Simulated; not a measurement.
# Tl4Ca2O8, PBE: a self-consistent calculation at fixed positions

Program: an electronic-structure code (development build), plane waves with its own PAW datasets. The cell is strained, with displaced atoms. It was generated, and needn't be a real material.

## Input

Lengths are in Å, energies in eV and positions fractional. Keys for the starting density, mixing and convergence are left out.

```yaml
crystal:
  lattice:
    - [3.379816, 0.044919, -0.051804]
    - [1.615469, -5.662082, -0.00341]
    - [0.16324, 0.042768, -10.815283]
  atoms:
    - { symbol: Tl, position: [0.383419, 0.275555, 0.929053] }
    - { symbol: Tl, position: [0.610595, 0.739726, 0.423959] }
    - { symbol: Tl, position: [0.635813, 0.727162, 0.06983] }
    - { symbol: Tl, position: [0.347074, 0.266962, 0.573161] }
    - { symbol: Ca, position: [0.097983, 0.804194, 0.741553] }
    - { symbol: Ca, position: [0.903474, 0.201268, 0.231845] }
    - { symbol: O, position: [0.311906, 0.410308, 0.375638] }
    - { symbol: O, position: [0.719882, 0.579288, 0.883402] }
    - { symbol: O, position: [0.742918, 0.557768, 0.627586] }
    - { symbol: O, position: [0.288393, 0.420853, 0.128703] }
    - { symbol: O, position: [0.00596, 0.984006, 0.007393] }
    - { symbol: O, position: [0.021536, 0.974091, 0.489482] }
    - { symbol: O, position: [0.477611, 0.053117, 0.745766] }
    - { symbol: O, position: [0.538932, 0.933519, 0.261912] }
kpoints:
  mp_grid: { grid: [6, 3, 2], shift: [0.5, 0.5, 0.5] }
magnetization:
  spin_polarized: false
scf:
  occupations: { method: fermi_dirac }
  lower_state_search: "off"
hamiltonian:
  pseudopotentials: { kind: paw }
  xc: pbe
basis:
  ecutwfc: 420
```

## Result

- Free energy: -53947.0859 eV per cell, -3853.3633 eV per atom (its zero depends on the PAW datasets)
- Energy extrapolated to zero smearing: -53947.0771 eV per cell
- Valence electrons: 120
- k-points at the start of the run: 18
- Spin: not polarised

Electrons near each atom are the smooth valence density's integral over a sphere (radii in Å: Tl 1.40, Ca 1.40, O 0.95). The spheres may overlap, only waves up to 11 Å⁻¹ are summed, and the values aren't ionic charges.

| Atom | Electrons |
|---|---|
| Tl 1 | 11.13 |
| Tl 2 | 11.29 |
| Tl 3 | 11.22 |
| Tl 4 | 11.17 |
| Ca 5 | 8.59 |
| Ca 6 | 8.58 |
| O 7 | 5.48 |
| O 8 | 5.53 |
| O 9 | 5.51 |
| O 10 | 5.53 |
| O 11 | 5.53 |
| O 12 | 5.55 |
| O 13 | 5.61 |
| O 14 | 5.62 |

Long-wave Fourier components of the smooth valence density, as its integral over the cell times exp(-iG·r), in electrons:

| h k l | d, Å | Re | Im |
|---|---|---|---|
| 0 0 1 | 10.811 | 0.38 | -0.99 |
| 0 1 0 | 5.683 | 1.90 | 0.89 |
| 0 0 2 | 5.406 | 9.70 | -1.61 |
| 0 1 -1 | 5.045 | -1.31 | -0.12 |
| 0 1 1 | 5.015 | -1.82 | -1.31 |
| 0 1 -2 | 3.931 | -4.21 | 0.50 |
| 0 1 2 | 3.902 | -8.61 | 1.64 |
| 0 0 3 | 3.604 | 2.16 | -1.58 |
| 1 0 0 | 3.261 | -14.4 | -0.64 |
| 1 1 0 | 3.215 | -13.8 | 0.02 |
| 1 0 1 | 3.150 | 5.15 | 3.86 |
| 1 1 1 | 3.104 | -4.32 | -0.37 |
| 1 0 -1 | 3.096 | -4.52 | 1.66 |
| 1 1 -1 | 3.059 | 6.79 | 1.72 |

This state isn't known to be the ground state.
